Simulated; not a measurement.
# Ir4Sm6Si4, PBE: a self-consistent calculation at fixed positions

Program: an electronic-structure code (development build), plane waves with its own PAW datasets. The cell is strained, with displaced atoms. It was generated, and needn't be a real material.

## Input

Lengths are in Å, energies in eV and positions fractional. Keys for the starting density, mixing and convergence are left out.

```yaml
crystal:
  lattice:
    - [4.289592, -0.050985, 0.035532]
    - [2.210711, -5.547089, -0.105158]
    - [-0.115136, -0.308096, -13.049519]
  atoms:
    - { symbol: Ir, position: [0.817985, 0.374985, 0.757477] }
    - { symbol: Ir, position: [0.200092, 0.632255, 0.251318] }
    - { symbol: Sm, position: [0.538227, 0.938092, 0.748694] }
    - { symbol: Sm, position: [0.504523, 0.034516, 0.253567] }
    - { symbol: Si, position: [0.920346, 0.146643, 0.914045] }
    - { symbol: Si, position: [0.060605, 0.914982, 0.39823] }
    - { symbol: Si, position: [0.037944, 0.897959, 0.08673] }
    - { symbol: Si, position: [0.928869, 0.131295, 0.608227] }
    - { symbol: Ir, position: [0.479701, 0.024241, 0.003618] }
    - { symbol: Ir, position: [0.48644, 0.982095, 0.500563] }
    - { symbol: Sm, position: [0.258136, 0.548753, 0.89514] }
    - { symbol: Sm, position: [0.77079, 0.461045, 0.391963] }
    - { symbol: Sm, position: [0.766851, 0.442523, 0.103515] }
    - { symbol: Sm, position: [0.225417, 0.563737, 0.5988] }
kpoints:
  mp_grid: { grid: [5, 3, 2], shift: [0.5, 0.0, 0.5] }
magnetization:
  spin_polarized: false
scf:
  occupations: { method: fermi_dirac }
  lower_state_search: "off"
hamiltonian:
  pseudopotentials: { kind: paw }
  xc: pbe
basis:
  ecutwfc: 420
```

## Result

- Free energy: -99736.0908 eV per cell, -7124.0065 eV per atom (its zero depends on the PAW datasets)
- Energy extrapolated to zero smearing: -99733.8308 eV per cell
- Valence electrons: 180
- k-points at the start of the run: 15
- Spin: not polarised

Electrons near each atom are the smooth valence density's integral over a sphere (radii in Å: Ir 1.40, Sm 1.40, Si 1.40). The spheres may overlap, only waves up to 11 Å⁻¹ are summed, and the values aren't ionic charges.

| Atom | Electrons |
|---|---|
| Ir 1 | 16.08 |
| Ir 2 | 15.99 |
| Sm 3 | 13.71 |
| Sm 4 | 13.74 |
| Si 5 | 3.69 |
| Si 6 | 3.55 |
| Si 7 | 3.56 |
| Si 8 | 3.43 |
| Ir 9 | 15.99 |
| Ir 10 | 15.86 |
| Sm 11 | 13.75 |
| Sm 12 | 13.73 |
| Sm 13 | 13.71 |
| Sm 14 | 13.68 |

Long-wave Fourier components of the smooth valence density, as its integral over the cell times exp(-iG·r), in electrons:

| h k l | d, Å | Re | Im |
|---|---|---|---|
| 0 0 1 | 13.038 | 0.58 | -0.84 |
| 0 0 2 | 6.519 | -8.51 | 1.68 |
| 0 1 0 | 5.516 | -7.35 | 2.03 |
| 0 1 1 | 5.166 | 6.18 | -7.67 |
| 0 1 -1 | 4.998 | -7.76 | -5.22 |
| 0 0 3 | 4.346 | 0.78 | -0.12 |
| 0 1 2 | 4.310 | 13.6 | -4.99 |
| 0 1 -2 | 4.118 | 12.1 | 0.13 |
| 1 1 0 | 4.030 | -17.7 | -3.05 |
| 1 0 0 | 3.964 | -26.4 | 0.37 |
| 1 1 1 | 3.850 | 5.02 | 1.50 |
| 1 1 -1 | 3.850 | -0.32 | 2.23 |
| 1 0 -1 | 3.828 | -0.13 | -0.05 |
| 1 0 1 | 3.758 | -2.10 | 1.53 |

This state isn't known to be the ground state.
